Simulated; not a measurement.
# Ni2Pd2As2, PBE: a self-consistent calculation at fixed positions

Program: an electronic-structure code (development build), plane waves with its own PAW datasets. The cell is a known structure type with other elements put in, then strained and with its atoms displaced. It was generated, and needn't be a real material.

## Input

Lengths are in Å, energies in eV and positions fractional. Keys for the starting density, mixing and convergence are left out.

```yaml
crystal:
  lattice:
    - [3.579734, 0.011597, -0.075049]
    - [0.011597, 3.669748, 0.057243]
    - [-0.129699, 0.098928, 6.036861]
  atoms:
    - { symbol: Ni, position: [0.990912, 0.986032, 0.01383] }
    - { symbol: Ni, position: [0.459514, 0.52846, 0.016549] }
    - { symbol: Pd, position: [0.012272, 0.500844, 0.752684] }
    - { symbol: Pd, position: [0.548267, 0.971577, 0.254044] }
    - { symbol: As, position: [0.004065, 0.497811, 0.355373] }
    - { symbol: As, position: [0.482151, 0.997838, 0.650491] }
kpoints:
  mp_grid: { grid: [5, 5, 3], shift: [0.0, 0.5, 0.0] }
magnetization:
  spin_polarized: false
scf:
  occupations: { method: fermi_dirac }
  lower_state_search: "off"
hamiltonian:
  pseudopotentials: { kind: paw }
  xc: pbe
basis:
  ecutwfc: 420
```

## Result

- Free energy: -35335.2526 eV per cell, -5889.2088 eV per atom (its zero depends on the PAW datasets)
- Energy extrapolated to zero smearing: -35335.1715 eV per cell
- Valence electrons: 102
- k-points at the start of the run: 38
- Spin: not polarised

Electrons near each atom are the smooth valence density's integral over a sphere (radii in Å: Ni 1.38, Pd 1.40, As 1.40). The spheres may overlap, only waves up to 11 Å⁻¹ are summed, and the values aren't ionic charges.

| Atom | Electrons |
|---|---|
| Ni 1 | 18.25 |
| Ni 2 | 18.30 |
| Pd 3 | 17.87 |
| Pd 4 | 18.03 |
| As 5 | 14.28 |
| As 6 | 14.17 |

Long-wave Fourier components of the smooth valence density, as its integral over the cell times exp(-iG·r), in electrons:

| h k l | d, Å | Re | Im |
|---|---|---|---|
| 0 0 1 | 6.030 | 17.1 | -2.87 |
| 0 1 0 | 3.668 | -0.04 | 6.38 |
| 1 0 0 | 3.577 | 1.08 | -1.47 |
| 0 1 1 | 3.180 | 2.23 | -3.64 |
| 1 0 -1 | 3.136 | -4.36 | -9.24 |
| 0 1 -1 | 3.090 | -2.21 | 10.7 |
| 1 0 1 | 3.021 | 5.41 | 5.05 |
| 0 0 2 | 3.015 | -2.12 | -4.00 |
| 1 1 0 | 2.571 | -13.1 | 3.86 |
| 1 -1 0 | 2.552 | -12.9 | 9.75 |
| 1 -1 -1 | 2.396 | 27.8 | 8.20 |
| 1 1 -1 | 2.372 | 32.1 | 5.57 |
| 0 1 2 | 2.367 | 0.54 | -14.1 |
| 1 1 1 | 2.358 | 35.1 | 0.72 |

This state isn't known to be the ground state.
